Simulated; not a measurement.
# CrF3, PBE: a self-consistent calculation at fixed positions

Program: an electronic-structure code (development build), plane waves with its own PAW datasets. The cell is a known structure type with other elements put in, at an estimated volume. It was generated, and needn't be a real material.

## Input

Lengths are in Å, energies in eV and positions fractional. Keys for the starting density, mixing and convergence are left out.

```yaml
crystal:
  lattice:
    - [3.79919222, 0.0, 0.0]
    - [0.0, 3.79919222, 0.0]
    - [0.0, 0.0, 3.79919222]
  atoms:
    - { symbol: Cr, position: [0.0, 0.0, 0.0], spin: 3.0 }
    - { symbol: F, position: [0.5, 0.0, 0.0] }
    - { symbol: F, position: [0.0, 0.5, 0.0] }
    - { symbol: F, position: [0.0, 0.0, 0.5] }
kpoints:
  mp_grid: { grid: [5, 5, 5], shift: [0.5, 0.5, 0.5] }
magnetization:
  spin_polarized: true
scf:
  occupations: { method: fermi_dirac, width: 0.0522 }
hamiltonian:
  pseudopotentials: { kind: paw }
  xc: pbe
basis:
  ecutwfc: 420
```

## Result

- Free energy: -5804.9100 eV per cell, -1451.2275 eV per atom (its zero depends on the PAW datasets)
- Energy extrapolated to zero smearing: -5804.9099 eV per cell
- Valence electrons: 35
- k-points at the start of the run: 10
- Spin: collinear
- Total spin moment of the cell: about 3.0 μB

Electrons near each atom are the smooth valence density's integral over a sphere (radii in Å: Cr 1.40, F 0.96). The spheres may overlap, only waves up to 11 Å⁻¹ are summed, and the values aren't ionic charges. The spin moments are the program's own, from other spheres that don't overlap.

| Atom | Electrons | Spin moment, μB |
|---|---|---|
| Cr 1 | 14.29 | 2.34 |
| F 2 | 6.76 | 0.05 |
| F 3 | 6.76 | 0.05 |
| F 4 | 6.76 | 0.05 |

Long-wave Fourier components of the smooth valence density, as the integral over the cell of the density times exp(-iG·r), in electrons:

| h k l | d, Å | Re | Im |
|---|---|---|---|
| 0 0 1 | 3.799 | 16.4 | 0.00 |
| 0 1 0 | 3.799 | 16.4 | 0.00 |
| 1 0 0 | 3.799 | 16.4 | 0.00 |
| 0 1 1 | 2.686 | 3.40 | 0.00 |
| 0 1 -1 | 2.686 | 3.40 | 0.00 |
| 1 0 1 | 2.686 | 3.40 | 0.00 |
| 1 0 -1 | 2.686 | 3.40 | 0.00 |
| 1 1 0 | 2.686 | 3.40 | 0.00 |
| 1 -1 0 | 2.686 | 3.40 | 0.00 |
| 1 1 1 | 2.193 | -5.83 | 0.00 |
| 1 1 -1 | 2.193 | -5.83 | 0.00 |
| 1 -1 1 | 2.193 | -5.83 | 0.00 |
| 1 -1 -1 | 2.193 | -5.83 | 0.00 |
| 0 0 2 | 1.900 | 17.6 | 0.00 |

This state isn't known to be the ground state.
